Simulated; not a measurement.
# Cu2S4SnFe, BLYP: a self-consistent calculation at fixed positions

Program: an electronic-structure code (development build), plane waves with its own PAW datasets. The cell is strained, with displaced atoms. It was generated, and needn't be a real material.

## Input

Lengths are in Å, energies in eV and positions fractional. Keys for the starting density, mixing and convergence are left out.

```yaml
crystal:
  lattice:
    - [5.332438, -0.03022, 0.005128]
    - [-0.03022, 5.38552, 0.028287]
    - [0.005128, 0.028287, 5.265916]
  atoms:
    - { symbol: Cu, position: [0.00136, 0.508304, 0.50389] }
    - { symbol: Cu, position: [0.489492, 0.999369, 0.510794] }
    - { symbol: S, position: [0.313037, 0.283163, 0.213173] }
    - { symbol: S, position: [0.224113, 0.725056, 0.732224] }
    - { symbol: S, position: [0.729823, 0.768727, 0.256925] }
    - { symbol: S, position: [0.729551, 0.284339, 0.75584] }
    - { symbol: Sn, position: [0.995681, 0.021994, 0.012106] }
    - { symbol: Fe, position: [0.464279, 0.557055, 0.018647] }
kpoints:
  mp_grid: { grid: [4, 4, 4], shift: [0.0, 0.0, 0.5] }
magnetization:
  spin_polarized: false
scf:
  occupations: { method: fermi_dirac }
  lower_state_search: "off"
hamiltonian:
  pseudopotentials: { kind: paw }
  xc: blyp
basis:
  ecutwfc: 420
```

## Result

- Free energy: -27424.4902 eV per cell, -3428.0613 eV per atom (its zero depends on the PAW datasets)
- Energy extrapolated to zero smearing: -27424.3971 eV per cell
- Valence electrons: 92
- k-points at the start of the run: 32
- Spin: not polarised

Electrons near each atom are the smooth valence density's integral over a sphere (radii in Å: Cu 1.40, S 1.32, Sn 1.40, Fe 1.40). The spheres may overlap, only waves up to 11 Å⁻¹ are summed, and the values aren't ionic charges.

| Atom | Electrons |
|---|---|
| Cu 1 | 18.85 |
| Cu 2 | 18.69 |
| S 3 | 5.72 |
| S 4 | 5.68 |
| S 5 | 5.59 |
| S 6 | 5.41 |
| Sn 7 | 12.49 |
| Fe 8 | 16.28 |

Long-wave Fourier components of the smooth valence density, as the integral over the cell of the density times exp(-iG·r), in electrons:

| h k l | d, Å | Re | Im |
|---|---|---|---|
| 0 1 0 | 5.385 | -4.18 | 4.50 |
| 1 0 0 | 5.332 | -4.69 | -3.79 |
| 0 0 1 | 5.266 | -8.58 | -0.80 |
| 1 -1 0 | 3.811 | -11.6 | 5.91 |
| 0 1 1 | 3.785 | -2.07 | 1.07 |
| 1 1 0 | 3.768 | -9.16 | -0.05 |
| 1 0 1 | 3.751 | -3.22 | 0.18 |
| 0 1 -1 | 3.745 | -3.15 | 0.40 |
| 1 0 -1 | 3.743 | -3.36 | -3.74 |
| 1 -1 -1 | 3.096 | 46.0 | 23.0 |
| 1 -1 1 | 3.078 | 49.9 | -4.74 |
| 1 1 1 | 3.077 | 49.1 | 4.91 |
| 1 1 -1 | 3.051 | 47.5 | -8.91 |
| 0 2 0 | 2.692 | 34.8 | -8.76 |

This state isn't known to be the ground state. Spin polarisation was switched off, and a magnetic state may lie much lower.
